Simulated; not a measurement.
# Si2La2Ir2, r2SCAN: a self-consistent calculation at fixed positions

Program: an electronic-structure code (development build), plane waves with its own PAW datasets. The cell is a known structure type with other elements put in, at an estimated volume. It was generated, and needn't be a real material.

## Input

Lengths are in Å, energies in eV and positions fractional. Keys for the starting density, mixing and convergence are left out.

```yaml
crystal:
  lattice:
    - [4.2843645, 0.0, 0.0]
    - [0.0, 4.2843645, 0.0]
    - [0.0, 0.0, 7.20131462]
  atoms:
    - { symbol: Si, position: [0.25, 0.25, 0.175] }
    - { symbol: Si, position: [0.75, 0.75, 0.825] }
    - { symbol: La, position: [0.25, 0.25, 0.679] }
    - { symbol: La, position: [0.75, 0.75, 0.321] }
    - { symbol: Ir, position: [0.75, 0.25, 0.0] }
    - { symbol: Ir, position: [0.25, 0.75, 0.0] }
kpoints:
  mp_grid: { grid: [4, 4, 3], shift: [0.0, 0.0, 0.5] }
magnetization:
  spin_polarized: false
scf:
  occupations: { method: fermi_dirac }
  lower_state_search: "off"
hamiltonian:
  pseudopotentials: { kind: paw }
  xc: r2scan
basis:
  ecutwfc: 500
```

## Result

- Free energy: -37710.7187 eV per cell, -6285.1198 eV per atom (its zero depends on the PAW datasets)
- Energy extrapolated to zero smearing: -37710.6609 eV per cell
- Valence electrons: 64
- k-points at the start of the run: 12
- Spin: not polarised

Electrons near each atom are the smooth valence density's integral over a sphere (radii in Å: Si 1.40, La 1.40, Ir 1.40). The spheres may overlap, only waves up to 11 Å⁻¹ are summed, and the values aren't ionic charges.

| Atom | Electrons |
|---|---|
| Si 1 | 3.67 |
| Si 2 | 3.67 |
| La 3 | 8.24 |
| La 4 | 8.24 |
| Ir 5 | 16.14 |
| Ir 6 | 16.14 |

Long-wave Fourier components of the smooth valence density, as the integral over the cell of the density times exp(-iG·r), in electrons:

| h k l | d, Å | Re | Im |
|---|---|---|---|
| 0 0 1 | 7.201 | 26.1 | 0.00 |
| 0 1 1 | 3.682 | 6.62 | 0.00 |
| 0 1 -1 | 3.682 | -6.62 | 0.00 |
| 1 0 1 | 3.682 | 6.62 | 0.00 |
| 1 0 -1 | 3.682 | -6.62 | 0.00 |
| 0 0 2 | 3.601 | 14.2 | 0.00 |
| 1 1 0 | 3.030 | 9.93 | 0.00 |
| 1 -1 0 | 3.030 | -9.93 | 0.00 |
| 1 1 1 | 2.792 | 20.9 | 0.00 |
| 1 1 -1 | 2.792 | 20.9 | 0.00 |
| 1 -1 1 | 2.792 | -20.9 | 0.00 |
| 1 -1 -1 | 2.792 | -20.9 | 0.00 |
| 0 1 2 | 2.756 | -6.41 | 0.00 |
| 0 1 -2 | 2.756 | 6.41 | 0.00 |

This state isn't known to be the ground state.
